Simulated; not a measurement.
# SrSb2O6, LDA: a self-consistent calculation at fixed positions

Program: an electronic-structure code (development build), plane waves with its own PAW datasets. The cell is strained, with displaced atoms. It was generated, and needn't be a real material.

## Input

Lengths are in Å, energies in eV and positions fractional. Keys for the starting density, mixing and convergence are left out.

```yaml
crystal:
  lattice:
    - [2.602068, 4.575657, -0.018086]
    - [-2.676964, 4.618898, 0.017013]
    - [-0.035722, -0.00063, 5.434556]
  atoms:
    - { symbol: Sr, position: [0.996001, 0.982252, 0.003896] }
    - { symbol: Sb, position: [0.345138, 0.317769, 0.49693] }
    - { symbol: Sb, position: [0.702267, 0.677677, 0.4978] }
    - { symbol: O, position: [0.378309, 0.591716, 0.341445] }
    - { symbol: O, position: [0.000176, 0.358735, 0.313167] }
    - { symbol: O, position: [0.642318, 0.971014, 0.321878] }
    - { symbol: O, position: [0.008606, 0.608832, 0.694377] }
    - { symbol: O, position: [0.621839, 0.413498, 0.653988] }
    - { symbol: O, position: [0.38464, 0.988885, 0.716179] }
kpoints:
  mp_grid: { grid: [4, 4, 4], shift: [0.0, 0.5, 0.5] }
magnetization:
  spin_polarized: false
scf:
  occupations: { method: gaussian, width: 0.0138 }
  lower_state_search: "off"
hamiltonian:
  pseudopotentials: { kind: paw }
  xc: lda
basis:
  ecutwfc: 420
```

## Result

- Free energy: -19445.5897 eV per cell, -2160.6211 eV per atom (its zero depends on the PAW datasets)
- Energy extrapolated to zero smearing: -19445.5897 eV per cell
- Valence electrons: 76
- k-points at the start of the run: 32
- Spin: not polarised

Electrons near each atom are the smooth valence density's integral over a sphere (radii in Å: Sr 1.40, Sb 1.40, O 0.95). The spheres may overlap, only waves up to 11 Å⁻¹ are summed, and the values aren't ionic charges.

| Atom | Electrons |
|---|---|
| Sr 1 | 7.96 |
| Sb 2 | 14.46 |
| Sb 3 | 15.03 |
| O 4 | 5.86 |
| O 5 | 5.78 |
| O 6 | 5.95 |
| O 7 | 5.87 |
| O 8 | 5.85 |
| O 9 | 5.67 |

Long-wave Fourier components of the smooth valence density, as its integral over the cell times exp(-iG·r), in electrons:

| h k l | d, Å | Re | Im |
|---|---|---|---|
| 0 0 1 | 5.434 | -30.7 | -0.07 |
| 0 1 0 | 4.610 | -9.07 | 1.34 |
| 1 1 0 | 4.597 | -12.0 | 1.72 |
| 1 0 0 | 4.545 | -7.30 | 1.90 |
| 0 1 1 | 3.535 | 16.1 | 0.41 |
| 1 1 -1 | 3.510 | 15.4 | -0.47 |
| 1 1 1 | 3.509 | 18.4 | -1.74 |
| 1 0 -1 | 3.507 | 15.1 | -1.39 |
| 0 1 -1 | 3.496 | 19.2 | 0.92 |
| 1 0 1 | 3.467 | 17.2 | -2.75 |
| 0 0 2 | 2.717 | 4.44 | 2.09 |
| 1 2 0 | 2.669 | 4.72 | -1.69 |
| 1 -1 0 | 2.639 | 10.2 | -0.92 |
| 2 1 0 | 2.632 | 8.47 | -3.86 |

This state isn't known to be the ground state.
